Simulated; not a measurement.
# ScAu3, a composed functional: a self-consistent calculation at fixed positions

Program: an electronic-structure code (development build), plane waves with its own PAW datasets. The cell is a known structure type with other elements put in, then strained and with its atoms displaced. It was generated, and needn't be a real material.

## Input

Lengths are in Å, energies in eV and positions fractional. Keys for the starting density, mixing and convergence are left out.

```yaml
crystal:
  lattice:
    - [4.148768, -0.041162, 0.045481]
    - [-0.041162, 4.064477, -0.030826]
    - [0.045481, -0.030826, 4.099118]
  atoms:
    - { symbol: Sc, position: [0.974539, 0.95362, 0.942061] }
    - { symbol: Au, position: [0.96829, 0.423716, 0.615859] }
    - { symbol: Au, position: [0.469725, 0.977674, 0.513537] }
    - { symbol: Au, position: [0.544957, 0.451774, 0.001154] }
kpoints:
  mp_grid: { grid: [4, 5, 5], shift: [0.5, 0.0, 0.0] }
magnetization:
  spin_polarized: false
scf:
  occupations: { method: fermi_dirac }
  lower_state_search: "off"
hamiltonian:
  pseudopotentials: { kind: paw }
  xc: { exchange: { rpw86: 0.81, slater: 0.19 }, correlation: pbe }
basis:
  ecutwfc: 420
```

## Result

- Free energy: -41564.5422 eV per cell, -10391.1355 eV per atom (its zero depends on the PAW datasets)
- Energy extrapolated to zero smearing: -41564.4947 eV per cell
- Valence electrons: 68
- k-points at the start of the run: 50
- Spin: not polarised

Electrons near each atom are the smooth valence density's integral over a sphere (radii in Å: Sc 1.40, Au 1.40). The spheres may overlap, only waves up to 11 Å⁻¹ are summed, and the values aren't ionic charges.

| Atom | Electrons |
|---|---|
| Sc 1 | 10.03 |
| Au 2 | 18.29 |
| Au 3 | 17.98 |
| Au 4 | 18.16 |

Long-wave Fourier components of the smooth valence density, as its integral over the cell times exp(-iG·r), in electrons:

| h k l | d, Å | Re | Im |
|---|---|---|---|
| 1 0 0 | 4.147 | -6.20 | 5.47 |
| 0 0 1 | 4.098 | -3.38 | 13.6 |
| 0 1 0 | 4.064 | -4.77 | -6.67 |
| 1 0 1 | 2.947 | -4.08 | 13.6 |
| 1 -1 0 | 2.932 | -6.75 | -4.53 |
| 0 1 -1 | 2.907 | -11.8 | 4.11 |
| 1 0 -1 | 2.884 | -0.74 | -4.12 |
| 1 1 0 | 2.874 | -2.65 | -7.86 |
| 0 1 1 | 2.864 | -6.27 | -2.94 |
| 1 -1 1 | 2.414 | 26.8 | -12.1 |
| 1 1 1 | 2.358 | 30.0 | 5.47 |
| 1 -1 -1 | 2.356 | 28.8 | -2.18 |
| 1 1 -1 | 2.348 | 23.4 | 13.1 |
| 2 0 0 | 2.074 | 24.2 | 3.02 |

This state isn't known to be the ground state.
